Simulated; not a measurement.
# Te3SeAu4Na4, a composed functional: a self-consistent calculation at fixed positions

Program: an electronic-structure code (development build), plane waves with its own PAW datasets. The cell is a crystal's, with a point defect. It was generated, and needn't be a real material.

## Input

Lengths are in Å, energies in eV and positions fractional. Keys for the starting density, mixing and convergence are left out.

```yaml
crystal:
  lattice:
    - [6.801439, 4.018349, -0.03455]
    - [-2.185801, 3.877454, -0.049717]
    - [4.507707, -0.028054, 8.274294]
  atoms:
    - { symbol: Te, position: [0.296736, 0.367093, 0.751011] }
    - { symbol: Te, position: [0.797013, 0.898335, 0.744635] }
    - { symbol: Te, position: [0.215627, 0.113079, 0.252988] }
    - { symbol: Se, position: [0.710832, 0.614027, 0.249828] }
    - { symbol: Au, position: [0.024462, 0.615469, 0.254246] }
    - { symbol: Au, position: [0.535815, 0.152149, 0.252101] }
    - { symbol: Au, position: [0.475851, 0.859836, 0.742017] }
    - { symbol: Au, position: [0.951827, 0.367807, 0.741612] }
    - { symbol: Na, position: [0.020574, 0.011546, 0.973489] }
    - { symbol: Na, position: [0.476161, 0.522051, 0.023662] }
    - { symbol: Na, position: [0.240327, 0.760743, 0.504033] }
    - { symbol: Na, position: [0.77202, 0.257241, 0.503349] }
kpoints:
  mp_grid: { grid: [3, 4, 2], shift: [0.5, 0.5, 0.0] }
magnetization:
  spin_polarized: false
scf:
  occupations: { method: gaussian, width: 0.0992 }
  lower_state_search: "off"
hamiltonian:
  pseudopotentials: { kind: paw }
  xc: { exchange: r2scan, correlation: pbesol }
basis:
  ecutwfc: 500
```

## Result

- Free energy: -85175.3634 eV per cell, -7097.9469 eV per atom (its zero depends on the PAW datasets)
- Energy extrapolated to zero smearing: -85175.3634 eV per cell
- Valence electrons: 176
- k-points at the start of the run: 12
- Spin: not polarised

Electrons near each atom are the smooth valence density's integral over a sphere (radii in Å: Te 1.40, Se 1.40, Au 1.40, Na 1.40). The spheres may overlap, only waves up to 11 Å⁻¹ are summed, and the values aren't ionic charges.

| Atom | Electrons |
|---|---|
| Te 1 | 14.28 |
| Te 2 | 14.41 |
| Te 3 | 14.30 |
| Se 4 | 15.14 |
| Au 5 | 17.94 |
| Au 6 | 17.94 |
| Au 7 | 18.02 |
| Au 8 | 18.06 |
| Na 9 | 8.20 |
| Na 10 | 8.22 |
| Na 11 | 8.21 |
| Na 12 | 8.23 |

Long-wave Fourier components of the smooth valence density, as its integral over the cell times exp(-iG·r), in electrons:

| h k l | d, Å | Re | Im |
|---|---|---|---|
| 0 0 1 | 8.265 | -3.41 | 0.09 |
| 1 0 0 | 7.150 | 0.79 | 1.74 |
| 1 0 1 | 7.103 | -3.02 | -0.25 |
| 1 0 -1 | 4.537 | -1.66 | -4.68 |
| 1 0 2 | 4.501 | 4.02 | -1.36 |
| 0 1 -1 | 4.321 | -0.42 | -6.41 |
| 0 1 0 | 4.273 | -2.08 | -2.33 |
| 0 0 2 | 4.133 | -77.3 | -2.51 |
| 2 0 1 | 3.949 | -19.2 | -0.20 |
| 1 1 0 | 3.910 | -19.9 | -4.50 |
| 1 -1 1 | 3.844 | -29.1 | 0.84 |
| 2 0 0 | 3.575 | 10.1 | 4.90 |
| 1 1 -1 | 3.568 | -6.10 | -2.26 |
| 2 0 2 | 3.551 | -7.79 | -2.47 |

This state isn't known to be the ground state.
